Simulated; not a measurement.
# Co3B2Ce, a composed functional: a self-consistent calculation at fixed positions

Program: an electronic-structure code (development build), plane waves with its own PAW datasets. The cell is strained, with displaced atoms. It was generated, and needn't be a real material.

## Input

Lengths are in Å, energies in eV and positions fractional. Keys for the starting density, mixing and convergence are left out.

```yaml
crystal:
  lattice:
    - [5.04699413, -0.01455976, 0.01694604]
    - [-2.53610617, 4.38840701, -0.01544697]
    - [0.01017231, -0.00483393, 2.9775793]
  atoms:
    - { symbol: Co, position: [0.47403647, 0.99103559, 0.52485018] }
    - { symbol: Co, position: [0.52402561, 0.50378292, 0.47670099] }
    - { symbol: Co, position: [0.98097376, 0.48156978, 0.5227442] }
    - { symbol: B, position: [0.36406604, 0.69813039, 0.96561241] }
    - { symbol: B, position: [0.66418817, 0.31398523, 0.99688806] }
    - { symbol: Ce, position: [0.98796331, 0.00999553, 0.97277704] }
kpoints:
  mp_grid: { grid: [3, 3, 4], shift: [0, 0, 0] }
magnetization:
  spin_polarized: false
scf:
  occupations: { method: fermi_dirac }
hamiltonian:
  pseudopotentials: { kind: paw }
  xc:
    exchange: pbe
    correlation: pbe
    exx: [{ coeff: 0.189, omega: 0.757 }, { coeff: 0.078 }]
basis:
  ecutwfc: 420
```

## Result

The hybrid ran on the mesh above. Its free energy and density were then corrected to a 4×4×6 mesh, by adding the change that a PBE run showed between the two meshes.

- Free energy: -22264.7685 eV per cell, -3710.7948 eV per atom (its zero depends on the PAW datasets)
- Valence electrons: 69
- k-points at the start of the run: 19
- Spin: not polarised

Electrons near each atom are the smooth valence density's integral over a sphere (radii in Å: Co 1.39, B 1.15, Ce 1.40). The spheres may overlap, only waves up to 11 Å⁻¹ are summed, and the values aren't ionic charges.

| Atom | Electrons |
|---|---|
| Co 1 | 17.69 |
| Co 2 | 17.38 |
| Co 3 | 17.40 |
| B 4 | 3.09 |
| B 5 | 3.14 |
| Ce 6 | 9.51 |

Long-wave Fourier components of the smooth valence density, as its integral over the cell times exp(-iG·r), in electrons:

| h k l | d, Å | Re | Im |
|---|---|---|---|
| 1 -1 0 | 4.384 | -9.65 | -2.34 |
| 0 1 0 | 4.381 | -8.68 | -0.93 |
| 1 0 0 | 4.362 | -9.47 | 2.37 |
| 0 0 1 | 2.978 | -30.3 | 3.06 |
| 1 -2 0 | 2.534 | -6.57 | -0.06 |
| 2 -1 0 | 2.523 | -6.44 | 5.14 |
| 1 1 0 | 2.522 | -6.15 | -7.41 |
| 1 -1 1 | 2.472 | 12.8 | -1.60 |
| 0 1 -1 | 2.466 | 13.3 | -2.03 |
| 1 0 1 | 2.464 | 13.1 | 0.97 |
| 0 1 1 | 2.459 | 13.2 | 2.44 |
| 1 -1 -1 | 2.455 | 13.2 | 7.70 |
| 1 0 -1 | 2.454 | 12.2 | -2.69 |
| 2 -2 0 | 2.192 | 31.7 | 0.26 |

This state isn't known to be the ground state.
